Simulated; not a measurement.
# Si2Ru3Sm, PBE: a self-consistent calculation at fixed positions

Program: an electronic-structure code (development build), plane waves with its own PAW datasets. The cell is a known structure type with other elements put in, then strained and with its atoms displaced. It was generated, and needn't be a real material.

## Input

Lengths are in Å, energies in eV and positions fractional. Keys for the starting density, mixing and convergence are left out.

```yaml
crystal:
  lattice:
    - [5.947165, -0.036266, 0.007048]
    - [-3.00499, 5.203279, 0.015859]
    - [0.003816, 0.012117, 3.204827]
  atoms:
    - { symbol: Si, position: [0.326254, 0.672527, 0.991112] }
    - { symbol: Si, position: [0.667806, 0.331236, 0.000965] }
    - { symbol: Ru, position: [0.509641, 0.02512, 0.516806] }
    - { symbol: Ru, position: [0.489968, 0.506001, 0.486981] }
    - { symbol: Ru, position: [2.4e-05, 0.507883, 0.47848] }
    - { symbol: Sm, position: [0.990461, 0.997097, 0.019978] }
kpoints:
  mp_grid: { grid: [4, 4, 6], shift: [0.5, 0.0, 0.0] }
magnetization:
  spin_polarized: false
scf:
  occupations: { method: fermi_dirac }
  lower_state_search: "off"
hamiltonian:
  pseudopotentials: { kind: paw }
  xc: pbe
basis:
  ecutwfc: 420
```

## Result

- Free energy: -27150.8801 eV per cell, -4525.1467 eV per atom (its zero depends on the PAW datasets)
- Energy extrapolated to zero smearing: -27150.4740 eV per cell
- Valence electrons: 72
- k-points at the start of the run: 48
- Spin: not polarised

Electrons near each atom are the smooth valence density's integral over a sphere (radii in Å: Si 1.40, Ru 1.40, Sm 1.40). The spheres may overlap, only waves up to 11 Å⁻¹ are summed, and the values aren't ionic charges.

| Atom | Electrons |
|---|---|
| Si 1 | 4.27 |
| Si 2 | 4.42 |
| Ru 3 | 15.50 |
| Ru 4 | 15.38 |
| Ru 5 | 15.51 |
| Sm 6 | 13.66 |

Long-wave Fourier components of the smooth valence density, as its integral over the cell times exp(-iG·r), in electrons:

| h k l | d, Å | Re | Im |
|---|---|---|---|
| 1 -1 0 | 5.186 | -3.66 | -0.17 |
| 0 1 0 | 5.185 | -3.47 | -0.69 |
| 1 0 0 | 5.132 | -3.28 | 0.68 |
| 0 0 1 | 3.205 | -18.9 | -2.24 |
| 1 -2 0 | 3.004 | 1.33 | -2.61 |
| 2 -1 0 | 2.973 | 1.00 | -0.74 |
| 1 1 0 | 2.973 | 1.11 | 3.54 |
| 0 1 1 | 2.735 | 16.1 | 2.64 |
| 1 -1 -1 | 2.728 | 15.5 | 2.16 |
| 1 0 1 | 2.725 | 15.7 | -1.95 |
| 1 -1 1 | 2.724 | 15.7 | -0.78 |
| 0 1 -1 | 2.717 | 15.6 | -1.10 |
| 1 0 -1 | 2.711 | 15.7 | 2.88 |
| 2 -2 0 | 2.593 | 31.3 | 4.71 |

This state isn't known to be the ground state.
